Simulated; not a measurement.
# SnBSc3, a composed functional: a self-consistent calculation at fixed positions

Program: an electronic-structure code (development build), plane waves with its own PAW datasets. The cell is a known structure type with other elements put in, at an estimated volume. It was generated, and needn't be a real material.

## Input

Lengths are in Å, energies in eV and positions fractional. Keys for the starting density, mixing and convergence are left out.

```yaml
crystal:
  lattice:
    - [4.570091, 0.0, 0.0]
    - [0.0, 4.570091, 0.0]
    - [0.0, 0.0, 4.570091]
  atoms:
    - { symbol: Sn, position: [0.0, 0.0, 0.0] }
    - { symbol: B, position: [0.5, 0.5, 0.5] }
    - { symbol: Sc, position: [0.0, 0.5, 0.5] }
    - { symbol: Sc, position: [0.5, 0.0, 0.5] }
    - { symbol: Sc, position: [0.5, 0.5, 0.0] }
kpoints:
  mp_grid: { grid: [2, 2, 2], shift: [0, 0, 0] }
magnetization:
  spin_polarized: false
scf:
  occupations: { method: fermi_dirac }
hamiltonian:
  pseudopotentials: { kind: paw }
  xc: { preset: r2scan0, exx: 0.121 }
basis:
  ecutwfc: 500
```

## Result

The hybrid ran on the mesh above. Its free energy and density were then corrected to a 4×4×4 mesh, by adding the change that an r2SCAN run showed between the two meshes.

- Free energy: -12619.2733 eV per cell, -2523.8547 eV per atom (its zero depends on the PAW datasets)
- Valence electrons: 50
- k-points at the start of the run: 4
- Spin: not polarised

Electrons near each atom are the smooth valence density's integral over a sphere (radii in Å: Sn 1.40, B 1.15, Sc 1.40). The spheres may overlap, only waves up to 11 Å⁻¹ are summed, and the values aren't ionic charges.

| Atom | Electrons |
|---|---|
| Sn 1 | 12.37 |
| B 2 | 3.08 |
| Sc 3 | 9.62 |
| Sc 4 | 9.62 |
| Sc 5 | 9.62 |

Long-wave Fourier components of the smooth valence density, as its integral over the cell times exp(-iG·r), in electrons:

| h k l | d, Å | Re | Im |
|---|---|---|---|
| 0 0 1 | 4.570 | 0.12 | 0.00 |
| 0 1 0 | 4.570 | 0.12 | 0.00 |
| 1 0 0 | 4.570 | 0.12 | 0.00 |
| 0 1 1 | 3.232 | 3.88 | 0.00 |
| 0 1 -1 | 3.232 | 3.88 | 0.00 |
| 1 0 1 | 3.232 | 3.88 | 0.00 |
| 1 0 -1 | 3.232 | 3.88 | 0.00 |
| 1 1 0 | 3.232 | 3.88 | 0.00 |
| 1 -1 0 | 3.232 | 3.88 | 0.00 |
| 1 1 1 | 2.639 | 22.8 | 0.00 |
| 1 1 -1 | 2.639 | 22.8 | 0.00 |
| 1 -1 1 | 2.639 | 22.8 | 0.00 |
| 1 -1 -1 | 2.639 | 22.8 | 0.00 |
| 0 0 2 | 2.285 | 21.3 | 0.00 |

This state isn't known to be the ground state.
